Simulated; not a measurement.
# Ag4Be8, a composed functional: a self-consistent calculation at fixed positions

Program: an electronic-structure code (development build), plane waves with its own PAW datasets. The cell is a crystal's, with a point defect. It was generated, and needn't be a real material.

## Input

Lengths are in Å, energies in eV and positions fractional. Keys for the starting density, mixing and convergence are left out.

```yaml
crystal:
  lattice:
    - [-3.25861, 6.402407, 3.127308]
    - [3.246227, -0.036062, 3.187048]
    - [3.207306, 3.174122, 0.002859]
  atoms:
    - { symbol: Ag, position: [0.015924, 0.016039, 0.9796] }
    - { symbol: Ag, position: [0.486435, 0.468606, 0.009993] }
    - { symbol: Be, position: [0.128871, 0.349776, 0.25172] }
    - { symbol: Ag, position: [0.607637, 0.878795, 0.230424] }
    - { symbol: Be, position: [0.302524, 0.903278, 0.625029] }
    - { symbol: Be, position: [0.808393, 0.435317, 0.657733] }
    - { symbol: Be, position: [0.080303, 0.701674, 0.618255] }
    - { symbol: Be, position: [0.557132, 0.135475, 0.668669] }
    - { symbol: Be, position: [0.325197, 0.868862, 0.168836] }
    - { symbol: Be, position: [0.811584, 0.374707, 0.175436] }
    - { symbol: Ag, position: [0.328366, 0.410648, 0.608477] }
    - { symbol: Be, position: [0.803428, 0.972311, 0.616457] }
kpoints:
  mp_grid: { grid: [3, 5, 5], shift: [0.5, 0.5, 0.5] }
magnetization:
  spin_polarized: false
scf:
  occupations: { method: fermi_dirac }
  lower_state_search: "off"
hamiltonian:
  pseudopotentials: { kind: paw }
  xc: { exchange: { rpw86: 0.62, slater: 0.38 }, correlation: pbe }
basis:
  ecutwfc: 420
```

## Result

- Free energy: -30919.5516 eV per cell, -2576.6293 eV per atom (its zero depends on the PAW datasets)
- Energy extrapolated to zero smearing: -30919.5117 eV per cell
- Valence electrons: 92
- k-points at the start of the run: 38
- Spin: not polarised

Electrons near each atom are the smooth valence density's integral over a sphere (radii in Å: Ag 1.40, Be 1.31). The spheres may overlap, only waves up to 11 Å⁻¹ are summed, and the values aren't ionic charges.

| Atom | Electrons |
|---|---|
| Ag 1 | 18.24 |
| Ag 2 | 18.46 |
| Be 3 | 1.68 |
| Ag 4 | 18.44 |
| Be 5 | 2.43 |
| Be 6 | 1.97 |
| Be 7 | 2.11 |
| Be 8 | 2.38 |
| Be 9 | 2.68 |
| Be 10 | 2.05 |
| Ag 11 | 18.90 |
| Be 12 | 2.12 |

Long-wave Fourier components of the smooth valence density, as its integral over the cell times exp(-iG·r), in electrons:

| h k l | d, Å | Re | Im |
|---|---|---|---|
| 1 0 0 | 7.375 | -20.6 | -7.56 |
| 0 1 1 | 3.878 | 24.2 | -11.8 |
| 0 1 0 | 3.857 | -0.83 | -2.21 |
| 1 0 1 | 3.846 | 19.3 | 17.3 |
| 1 -1 0 | 3.734 | 35.1 | 18.5 |
| 2 0 0 | 3.688 | 21.1 | -1.56 |
| 1 1 1 | 3.678 | 14.8 | 3.33 |
| 0 0 1 | 3.674 | 16.9 | -3.29 |
| 1 -1 -1 | 3.229 | 7.66 | -13.9 |
| 2 0 1 | 3.196 | 12.9 | -16.4 |
| 1 1 0 | 3.171 | 11.7 | 12.2 |
| 2 -1 0 | 2.975 | -6.00 | -23.4 |
| 1 0 -1 | 2.920 | -10.9 | -1.02 |
| 2 1 1 | 2.910 | -9.90 | -5.56 |

This state isn't known to be the ground state.
